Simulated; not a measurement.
# S6P2Tl2, a composed functional: a self-consistent calculation at fixed positions

Program: an electronic-structure code (development build), plane waves with its own PAW datasets. The cell is strained, with displaced atoms. It was generated, and needn't be a real material.

## Input

Lengths are in Å, energies in eV and positions fractional. Keys for the starting density, mixing and convergence are left out.

```yaml
crystal:
  lattice:
    - [-0.007536, 6.931201, -0.015609]
    - [3.983581, -3.48015, 4.521661]
    - [3.976876, 3.471477, -4.522391]
  atoms:
    - { symbol: S, position: [0.513666, 0.321347, 0.322033] }
    - { symbol: S, position: [0.492676, 0.687155, 0.702359] }
    - { symbol: P, position: [0.332689, 0.320206, 0.651589] }
    - { symbol: P, position: [0.645467, 0.653135, 0.353385] }
    - { symbol: Tl, position: [0.016828, 0.7355, 0.721439] }
    - { symbol: Tl, position: [0.004331, 0.27702, 0.256674] }
    - { symbol: S, position: [0.453677, 0.216193, 0.777052] }
    - { symbol: S, position: [0.994339, 0.227696, 0.774176] }
    - { symbol: S, position: [0.535053, 0.783441, 0.2195] }
    - { symbol: S, position: [0.021204, 0.783761, 0.212183] }
kpoints:
  mp_grid: { grid: [4, 3, 3], shift: [0.5, 0.0, 0.0] }
magnetization:
  spin_polarized: false
scf:
  occupations: { method: fermi_dirac }
  lower_state_search: "off"
hamiltonian:
  pseudopotentials: { kind: paw }
  xc: { exchange: r2scan, correlation: pbe }
basis:
  ecutwfc: 500
```

## Result

- Free energy: -29870.6238 eV per cell, -2987.0624 eV per atom (its zero depends on the PAW datasets)
- Energy extrapolated to zero smearing: -29870.6238 eV per cell
- Valence electrons: 72
- k-points at the start of the run: 18
- Spin: not polarised

Electrons near each atom are the smooth valence density's integral over a sphere (radii in Å: S 1.32, P 1.39, Tl 1.40). The spheres may overlap, only waves up to 11 Å⁻¹ are summed, and the values aren't ionic charges.

| Atom | Electrons |
|---|---|
| S 1 | 5.81 |
| S 2 | 5.53 |
| P 3 | 6.04 |
| P 4 | 5.60 |
| Tl 5 | 11.11 |
| Tl 6 | 11.11 |
| S 7 | 5.54 |
| S 8 | 5.63 |
| S 9 | 5.38 |
| S 10 | 5.39 |

Long-wave Fourier components of the smooth valence density, as the integral over the cell of the density times exp(-iG·r), in electrons:

| h k l | d, Å | Re | Im |
|---|---|---|---|
| 0 0 1 | 5.971 | -6.65 | 0.29 |
| 0 1 0 | 5.970 | -6.68 | -0.05 |
| 1 -1 1 | 5.510 | 8.15 | 1.80 |
| 1 0 0 | 5.486 | 8.01 | -2.27 |
| 1 -1 0 | 5.233 | 7.81 | 0.03 |
| 1 0 1 | 5.222 | 10.9 | -0.07 |
| 0 1 -1 | 4.514 | 9.00 | -1.14 |
| 0 1 1 | 3.980 | -1.85 | 0.51 |
| 2 -1 1 | 3.466 | 13.1 | -1.17 |
| 1 -2 1 | 3.424 | -3.05 | -0.28 |
| 1 -1 2 | 3.421 | -0.85 | -0.54 |
| 1 0 -1 | 3.413 | -2.76 | 0.12 |
| 1 1 0 | 3.409 | -1.56 | -0.45 |
| 1 -2 0 | 3.229 | -11.6 | 0.26 |

This state isn't known to be the ground state.
